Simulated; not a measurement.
# Nd2As2Cd2O2, PBE +U: a self-consistent calculation at fixed positions

Program: an electronic-structure code (development build), plane waves with its own PAW datasets. The cell is a known structure type with other elements put in, at an estimated volume. It was generated, and needn't be a real material.

## Input

Lengths are in Å, energies in eV and positions fractional. Keys for the starting density, mixing and convergence are left out.

```yaml
crystal:
  lattice:
    - [4.16892937, 0.0, 0.0]
    - [0.0, 4.16892937, 0.0]
    - [0.0, 0.0, 9.12389164]
  atoms:
    - { symbol: Nd, position: [0.25, 0.25, 0.1239], spin: 3.0 }
    - { symbol: Nd, position: [0.75, 0.75, 0.8761], spin: -3.0 }
    - { symbol: As, position: [0.25, 0.25, 0.6951] }
    - { symbol: As, position: [0.75, 0.75, 0.3049] }
    - { symbol: Cd, position: [0.75, 0.25, 0.5] }
    - { symbol: Cd, position: [0.25, 0.75, 0.5] }
    - { symbol: O, position: [0.75, 0.25, 0.0] }
    - { symbol: O, position: [0.25, 0.75, 0.0] }
kpoints:
  mp_grid: { grid: [4, 4, 2], shift: [0.5, 0.5, 0.5] }
magnetization:
  spin_polarized: true
scf:
  occupations: { method: methfessel_paxton, width: 0.2392 }
hamiltonian:
  pseudopotentials: { kind: paw }
  xc: pbe
  hubbard:
    projectors: all-electron-ortho-atomic
    sites:
      - { species: Nd, l: f, u_eff: 7.32 }
      - { species: O, l: p, u_eff: 0.0 }
    v: [{ species: [Nd, O], l: [f, p], v: 1.59, r_cut: 2.846 }]
basis:
  ecutwfc: 420
```

## Result

- Free energy: -42025.3901 eV per cell, -5253.1738 eV per atom (its zero depends on the PAW datasets)
- Energy extrapolated to zero smearing: -42025.3901 eV per cell
- Valence electrons: 110
- k-points at the start of the run: 16 (the crystal's symmetry wasn't imposed)
- Spin: collinear
- Total spin moment of the cell: about 0.0 μB

Electrons near each atom are the smooth valence density's integral over a sphere (radii in Å: Nd 1.40, As 1.40, Cd 1.40, O 0.95). The spheres may overlap, only waves up to 11 Å⁻¹ are summed, and the values aren't ionic charges. The spin moments are the program's own, from other spheres that don't overlap.

| Atom | Electrons | Spin moment, μB |
|---|---|---|
| Nd 1 | 11.44 | 2.89 |
| Nd 2 | 11.44 | -2.89 |
| As 3 | 14.10 | 0.01 |
| As 4 | 14.10 | -0.01 |
| Cd 5 | 18.86 | 0.00 |
| Cd 6 | 18.86 | 0.00 |
| O 7 | 5.69 | 0.00 |
| O 8 | 5.69 | 0.00 |

Long-wave Fourier components of the smooth valence density, as its integral over the cell times exp(-iG·r), in electrons:

| h k l | d, Å | Re | Im |
|---|---|---|---|
| 0 0 1 | 9.124 | -18.0 | 0.00 |
| 0 0 2 | 4.562 | 25.0 | 0.00 |
| 0 1 1 | 3.792 | 10.1 | 0.00 |
| 0 1 -1 | 3.792 | -10.1 | 0.00 |
| 1 0 1 | 3.792 | 10.1 | 0.00 |
| 1 0 -1 | 3.792 | -10.1 | 0.00 |
| 0 1 2 | 3.078 | -26.5 | 0.00 |
| 0 1 -2 | 3.078 | 26.5 | 0.00 |
| 1 0 2 | 3.078 | -26.5 | 0.00 |
| 1 0 -2 | 3.078 | 26.5 | 0.00 |
| 0 0 3 | 3.041 | -9.59 | 0.00 |
| 1 1 0 | 2.948 | 3.04 | 0.00 |
| 1 -1 0 | 2.948 | -3.04 | 0.00 |
| 1 1 1 | 2.805 | -18.9 | 0.00 |

This state isn't known to be the ground state. An open f shell has many self-consistent states, and a run often ends in a higher one.
